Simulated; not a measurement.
# Ag2Li4Al2, r2SCAN: a self-consistent calculation at fixed positions

Program: an electronic-structure code (development build), plane waves with its own PAW datasets. The cell is a crystal's, with a point defect. It was generated, and needn't be a real material.

## Input

Lengths are in Å, energies in eV and positions fractional. Keys for the starting density, mixing and convergence are left out.

```yaml
crystal:
  lattice:
    - [-3.321844, 6.452609, 3.308141]
    - [3.166817, -0.069556, 3.292226]
    - [3.129109, 3.145861, -0.031848]
  atoms:
    - { symbol: Ag, position: [0.212082, 0.705011, 0.510218] }
    - { symbol: Li, position: [0.771781, 0.2706, 0.492759] }
    - { symbol: Li, position: [0.413117, 0.135396, 0.635124] }
    - { symbol: Ag, position: [0.855717, 0.651381, 0.807937] }
    - { symbol: Al, position: [0.985605, 0.037977, 0.970578] }
    - { symbol: Al, position: [0.498174, 0.466193, 0.020216] }
    - { symbol: Li, position: [0.149376, 0.372694, 0.195595] }
    - { symbol: Li, position: [0.653604, 0.902944, 0.15806] }
kpoints:
  mp_grid: { grid: [3, 5, 5], shift: [0.5, 0.5, 0.0] }
magnetization:
  spin_polarized: false
scf:
  occupations: { method: fermi_dirac }
  lower_state_search: "off"
hamiltonian:
  pseudopotentials: { kind: paw }
  xc: r2scan
basis:
  ecutwfc: 500
```

## Result

- Free energy: -17109.2284 eV per cell, -2138.6535 eV per atom (its zero depends on the PAW datasets)
- Energy extrapolated to zero smearing: -17109.1761 eV per cell
- Valence electrons: 56
- k-points at the start of the run: 38
- Spin: not polarised

Electrons near each atom are the smooth valence density's integral over a sphere (radii in Å: Ag 1.40, Li 1.40, Al 1.40). The spheres may overlap, only waves up to 11 Å⁻¹ are summed, and the values aren't ionic charges.

| Atom | Electrons |
|---|---|
| Ag 1 | 18.02 |
| Li 2 | 2.77 |
| Li 3 | 2.77 |
| Ag 4 | 18.21 |
| Al 5 | 1.93 |
| Al 6 | 1.88 |
| Li 7 | 2.84 |
| Li 8 | 2.84 |

Long-wave Fourier components of the smooth valence density, as the integral over the cell of the density times exp(-iG·r), in electrons:

| h k l | d, Å | Re | Im |
|---|---|---|---|
| 1 0 0 | 7.569 | 13.2 | -1.77 |
| 0 1 0 | 3.976 | -11.4 | 21.8 |
| 1 0 1 | 3.845 | -8.68 | 25.0 |
| 0 1 1 | 3.804 | -10.5 | -13.8 |
| 2 0 0 | 3.784 | -16.9 | 6.16 |
| 1 -1 0 | 3.772 | -10.5 | -11.0 |
| 0 0 1 | 3.710 | -8.90 | 12.1 |
| 1 1 1 | 3.663 | -18.7 | -16.7 |
| 1 1 0 | 3.312 | -4.19 | 8.47 |
| 2 0 1 | 3.202 | -3.63 | 5.67 |
| 1 -1 -1 | 3.185 | 1.39 | -4.30 |
| 2 -1 0 | 2.985 | 8.43 | 7.71 |
| 1 0 -1 | 2.981 | 8.20 | 8.66 |
| 2 1 1 | 2.950 | -4.29 | -2.02 |

This state isn't known to be the ground state.
